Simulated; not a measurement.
# RuNaO2Sm2Bi2, PBE: a self-consistent calculation at fixed positions

Program: an electronic-structure code (development build), plane waves with its own PAW datasets. The cell is a stack of two films. It was generated, and needn't be a real material.

## Input

Lengths are in Å, energies in eV and positions fractional. Keys for the starting density, mixing and convergence are left out.

```yaml
crystal:
  lattice:
    - [3.901324, -0.007815, 0.109754]
    - [1.957429, -3.343522, 0.048633]
    - [0.418997, 0.027523, 14.207072]
  atoms:
    - { symbol: Ru, position: [0.209519, 0.780098, 0.220726] }
    - { symbol: Na, position: [0.856339, 0.499545, 0.090775] }
    - { symbol: O, position: [0.196698, 0.753631, 0.012793] }
    - { symbol: O, position: [0.514258, 0.094082, 0.183256] }
    - { symbol: Sm, position: [0.515711, 0.008274, 0.348289] }
    - { symbol: Sm, position: [0.881085, 0.384247, 0.713734] }
    - { symbol: Bi, position: [0.229191, 0.723632, 0.526041] }
    - { symbol: Bi, position: [0.557064, 0.039931, 0.909699] }
kpoints:
  mp_grid: { grid: [5, 5, 2], shift: [0.5, 0.0, 0.0] }
magnetization:
  spin_polarized: false
scf:
  occupations: { method: fermi_dirac }
  lower_state_search: "off"
hamiltonian:
  pseudopotentials: { kind: paw }
  xc: pbe
basis:
  ecutwfc: 420
```

## Result

- Free energy: -49771.8497 eV per cell, -6221.4812 eV per atom (its zero depends on the PAW datasets)
- Energy extrapolated to zero smearing: -49771.0564 eV per cell
- Valence electrons: 99
- k-points at the start of the run: 26
- Spin: not polarised

Electrons near each atom are the smooth valence density's integral over a sphere (radii in Å: Ru 1.40, Na 1.40, O 0.95, Sm 1.40, Bi 1.40). The spheres may overlap, only waves up to 11 Å⁻¹ are summed, and the values aren't ionic charges.

| Atom | Electrons |
|---|---|
| Ru 1 | 14.96 |
| Na 2 | 8.45 |
| O 3 | 5.44 |
| O 4 | 5.54 |
| Sm 5 | 13.85 |
| Sm 6 | 13.65 |
| Bi 7 | 12.86 |
| Bi 8 | 12.62 |

Long-wave Fourier components of the smooth valence density, as its integral over the cell times exp(-iG·r), in electrons:

| h k l | d, Å | Re | Im |
|---|---|---|---|
| 0 0 1 | 14.190 | 4.10 | -13.4 |
| 0 0 2 | 7.095 | -7.30 | -3.26 |
| 0 0 3 | 4.730 | 0.11 | 7.46 |
| 0 0 4 | 3.547 | 7.41 | 7.96 |
| 1 1 0 | 3.372 | -1.86 | -0.77 |
| 1 0 0 | 3.359 | -5.78 | -7.23 |
| 0 1 0 | 3.340 | 8.55 | 12.3 |
| 1 1 1 | 3.316 | 0.45 | 0.36 |
| 1 0 1 | 3.308 | -13.1 | 17.1 |
| 0 1 -1 | 3.254 | -12.7 | 8.93 |
| 0 1 1 | 3.248 | 14.1 | -15.0 |
| 1 1 -1 | 3.246 | -14.8 | 1.95 |
| 1 0 -1 | 3.232 | 12.2 | -1.93 |
| 1 1 2 | 3.103 | -6.97 | -5.83 |

This state isn't known to be the ground state.
